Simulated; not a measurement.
# HSe2, r2SCAN: a self-consistent calculation at fixed positions

Program: an electronic-structure code (development build), plane waves with its own PAW datasets. The cell is a known structure type with other elements put in, then strained and with its atoms displaced. It was generated, and needn't be a real material.

## Input

Lengths are in Å, energies in eV and positions fractional. Keys for the starting density, mixing and convergence are left out.

```yaml
crystal:
  lattice:
    - [1.498656, 2.647134, -0.013544]
    - [-1.574603, 2.690982, -0.00276]
    - [-1.570139, 0.893405, 5.91977]
  atoms:
    - { symbol: H, position: [0.030599, 0.029235, 0.011897] }
    - { symbol: Se, position: [0.285478, 0.485364, 0.740149] }
    - { symbol: Se, position: [0.459631, 0.181645, 0.253378] }
kpoints:
  mp_grid: { grid: [7, 7, 3], shift: [0.5, 0.5, 0.0] }
magnetization:
  spin_polarized: false
scf:
  occupations: { method: fermi_dirac, width: 0.0564 }
  lower_state_search: "off"
hamiltonian:
  pseudopotentials: { kind: paw }
  xc: r2scan
basis:
  ecutwfc: 500
```

## Result

- Free energy: -10969.0139 eV per cell, -3656.3380 eV per atom (its zero depends on the PAW datasets)
- Energy extrapolated to zero smearing: -10969.0028 eV per cell
- Valence electrons: 33
- k-points at the start of the run: 74
- Spin: not polarised

Electrons near each atom are the smooth valence density's integral over a sphere (radii in Å: H 0.66, Se 1.40). The spheres may overlap, only waves up to 11 Å⁻¹ are summed, and the values aren't ionic charges.

| Atom | Electrons |
|---|---|
| H 1 | 0.46 |
| Se 2 | 14.69 |
| Se 3 | 14.70 |

Long-wave Fourier components of the smooth valence density, as its integral over the cell times exp(-iG·r), in electrons:

| h k l | d, Å | Re | Im |
|---|---|---|---|
| 0 0 1 | 5.917 | -0.33 | -0.08 |
| 0 0 2 | 2.958 | -20.7 | -0.96 |
| 0 1 1 | 2.667 | -7.12 | -13.9 |
| 1 1 0 | 2.641 | -4.49 | 17.3 |
| 1 0 0 | 2.598 | -11.1 | -12.1 |
| 0 1 0 | 2.577 | -5.16 | -9.80 |
| 1 1 1 | 2.551 | -1.60 | 6.35 |
| 1 0 -1 | 2.528 | -6.13 | -6.56 |
| 0 1 2 | 2.307 | 5.69 | 9.94 |
| 1 1 -1 | 2.293 | 2.33 | -7.51 |
| 1 0 1 | 2.254 | 6.96 | 6.94 |
| 0 1 -1 | 2.144 | 7.57 | 11.8 |
| 1 1 2 | 2.127 | 5.18 | -15.0 |
| 1 0 -2 | 2.123 | 11.0 | 10.1 |

This state isn't known to be the ground state.
